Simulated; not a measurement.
# Pd2Sc2O4, r2SCAN +U with spin-orbit coupling: a self-consistent calculation at fixed positions

Program: an electronic-structure code (development build), plane waves with its own PAW datasets. The cell is a known structure type with other elements put in, then strained and with its atoms displaced. It was generated, and needn't be a real material.

## Input

Lengths are in Å, energies in eV and positions fractional. Keys for the starting density, mixing and convergence are left out.

```yaml
crystal:
  lattice:
    - [1.673309, 2.869646, -0.081986]
    - [-1.525906, 2.784543, -0.019621]
    - [-0.237745, -0.223632, 12.106598]
  atoms:
    - { symbol: Pd, position: [0.312622, 0.341013, 0.248161], spin: 1, spin_axis: [-0.01963, -0.01847, 0.99964] }
    - { symbol: Pd, position: [0.655682, 0.721734, 0.754353], spin: -1, spin_axis: [-0.01963, -0.01847, 0.99964] }
    - { symbol: Sc, position: [0.964807, 0.038511, 0.997116] }
    - { symbol: Sc, position: [0.019461, 0.940984, 0.503933] }
    - { symbol: O, position: [0.304934, 0.389496, 0.071282] }
    - { symbol: O, position: [0.678987, 0.635974, 0.580108] }
    - { symbol: O, position: [0.333975, 0.341172, 0.409257] }
    - { symbol: O, position: [0.657533, 0.654624, 0.928076] }
kpoints:
  mp_grid: { grid: [6, 7, 2], shift: [0.5, 0.0, 0.0] }
magnetization:
  noncollinear: true
  spin_orbit: true
scf:
  occupations: { method: fermi_dirac }
hamiltonian:
  pseudopotentials: { kind: paw_fr }
  xc: r2scan
  hubbard:
    projectors: all-electron-ortho-atomic
    sites: [{ species: Pd, l: d, u_eff: 3.59 }]
basis:
  ecutwfc: 500
```

## Result

- Free energy: -20516.8775 eV per cell, -2564.6097 eV per atom (its zero depends on the PAW datasets)
- Energy extrapolated to zero smearing: -20516.8539 eV per cell
- Valence electrons: 82
- k-points at the start of the run: 84
- Spin: spinor wavefunctions
- Total spin moment of the cell: about (0.0, 0.0, -0.4) μB

Electrons near each atom are the smooth valence density's integral over a sphere (radii in Å: Pd 1.40, Sc 1.40, O 0.95). The spheres may overlap, only waves up to 11 Å⁻¹ are summed, and the values aren't ionic charges. The spin moments are the program's own, under a smooth weight round each atom that overlaps its neighbours', so an atom can show some of a neighbour's spin and they needn't add up to the total.

| Atom | Electrons | Spin moment (x, y, z), μB |
|---|---|---|
| Pd 1 | 17.18 | 0.00, 0.00, 0.10 |
| Pd 2 | 17.09 | 0.01, 0.01, -0.43 |
| Sc 3 | 10.46 | 0.00, 0.00, 0.00 |
| Sc 4 | 10.01 | 0.00, 0.00, 0.00 |
| O 5 | 5.78 | 0.00, 0.00, 0.00 |
| O 6 | 5.77 | 0.00, 0.00, -0.02 |
| O 7 | 5.76 | 0.00, 0.00, 0.01 |
| O 8 | 5.82 | 0.00, 0.00, -0.02 |

Eigenvalues of the Hubbard occupation matrices (spin and orbital together):

- Pd 1 4d: 0.54 0.64 0.98 0.98 0.99 0.99 0.99 0.99 0.99 0.99
- Pd 2 4d: 0.41 0.85 0.98 0.99 0.99 0.99 0.99 0.99 0.99 0.99

Long-wave Fourier components of the smooth valence density, as its integral over the cell times exp(-iG·r), in electrons:

| h k l | d, Å | Re | Im |
|---|---|---|---|
| 0 0 1 | 12.094 | 1.20 | 0.13 |
| 0 0 2 | 6.047 | -1.09 | 0.77 |
| 0 0 3 | 4.031 | 1.11 | 1.00 |
| 0 0 4 | 3.023 | 29.2 | -1.58 |
| 1 0 0 | 2.844 | -6.65 | -0.69 |
| 1 1 0 | 2.823 | -9.30 | 2.63 |
| 1 0 -1 | 2.800 | 26.1 | 3.26 |
| 1 1 -1 | 2.770 | -23.6 | -0.12 |
| 1 0 1 | 2.737 | -26.2 | -0.36 |
| 1 1 1 | 2.728 | 23.8 | -2.55 |
| 0 1 0 | 2.721 | -7.44 | 2.72 |
| 0 1 1 | 2.663 | -25.7 | 1.93 |
| 0 1 -1 | 2.646 | 24.3 | -6.59 |
| 1 0 -2 | 2.626 | 16.8 | 3.09 |

This state isn't known to be the ground state.
